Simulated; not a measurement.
# BiRbF5, a composed functional: a self-consistent calculation at fixed positions

Program: an electronic-structure code (development build), plane waves with its own PAW datasets. The cell is a crystal's, with a point defect. It was generated, and needn't be a real material.

## Input

Lengths are in Å, energies in eV and positions fractional. Keys for the starting density, mixing and convergence are left out.

```yaml
crystal:
  lattice:
    - [3.856227, 2.352796, 2.745135]
    - [-3.673223, 2.239874, 2.572387]
    - [-0.006291, -4.417569, 2.510513]
  atoms:
    - { symbol: Bi, position: [0.998296, 0.005274, 0.991305] }
    - { symbol: Rb, position: [0.490408, 0.50117, 0.510936] }
    - { symbol: F, position: [0.722179, 0.791678, 0.093182] }
    - { symbol: F, position: [0.102986, 0.71785, 0.799388] }
    - { symbol: F, position: [0.787455, 0.096826, 0.713603] }
    - { symbol: F, position: [0.289994, 0.213543, 0.897602] }
    - { symbol: F, position: [0.897144, 0.279187, 0.210143] }
kpoints:
  mp_grid: { grid: [4, 4, 4], shift: [0.0, 0.0, 0.5] }
magnetization:
  spin_polarized: false
scf:
  occupations: { method: fermi_dirac }
  lower_state_search: "off"
hamiltonian:
  pseudopotentials: { kind: paw }
  xc: { exchange: r2scan, correlation: pbesol }
total_charge: 2
basis:
  ecutwfc: 500
```

## Result

- Free energy: -19768.8492 eV per cell, -2824.1213 eV per atom (its zero depends on the PAW datasets)
- Energy extrapolated to zero smearing: -19768.7116 eV per cell
- Valence electrons: 57
- k-points at the start of the run: 32
- Spin: not polarised

Electrons near each atom are the smooth valence density's integral over a sphere (radii in Å: Bi 1.40, Rb 1.40, F 0.96). The spheres may overlap, only waves up to 11 Å⁻¹ are summed, and the values aren't ionic charges.

| Atom | Electrons |
|---|---|
| Bi 1 | 14.11 |
| Rb 2 | 7.40 |
| F 3 | 6.63 |
| F 4 | 6.76 |
| F 5 | 6.76 |
| F 6 | 6.61 |
| F 7 | 6.73 |

Long-wave Fourier components of the smooth valence density, as its integral over the cell times exp(-iG·r), in electrons:

| h k l | d, Å | Re | Im |
|---|---|---|---|
| 1 0 0 | 5.220 | 13.6 | 6.22 |
| 0 0 1 | 4.984 | 17.0 | 7.61 |
| 0 1 0 | 4.948 | 10.3 | -4.09 |
| 1 0 -1 | 3.892 | 7.12 | -1.99 |
| 0 1 -1 | 3.797 | 16.6 | -3.98 |
| 1 -1 0 | 3.761 | 14.2 | 6.29 |
| 1 1 0 | 3.442 | 11.4 | 4.64 |
| 1 0 1 | 3.373 | 21.3 | 0.27 |
| 0 1 1 | 3.282 | 12.4 | 5.50 |
| 1 1 -1 | 3.131 | 7.88 | -4.89 |
| 1 -1 1 | 3.013 | 14.5 | -2.50 |
| 1 -1 -1 | 2.991 | 4.78 | -0.32 |
| 2 0 0 | 2.610 | -0.68 | 3.57 |
| 1 1 1 | 2.606 | -16.0 | 3.57 |

This state isn't known to be the ground state.
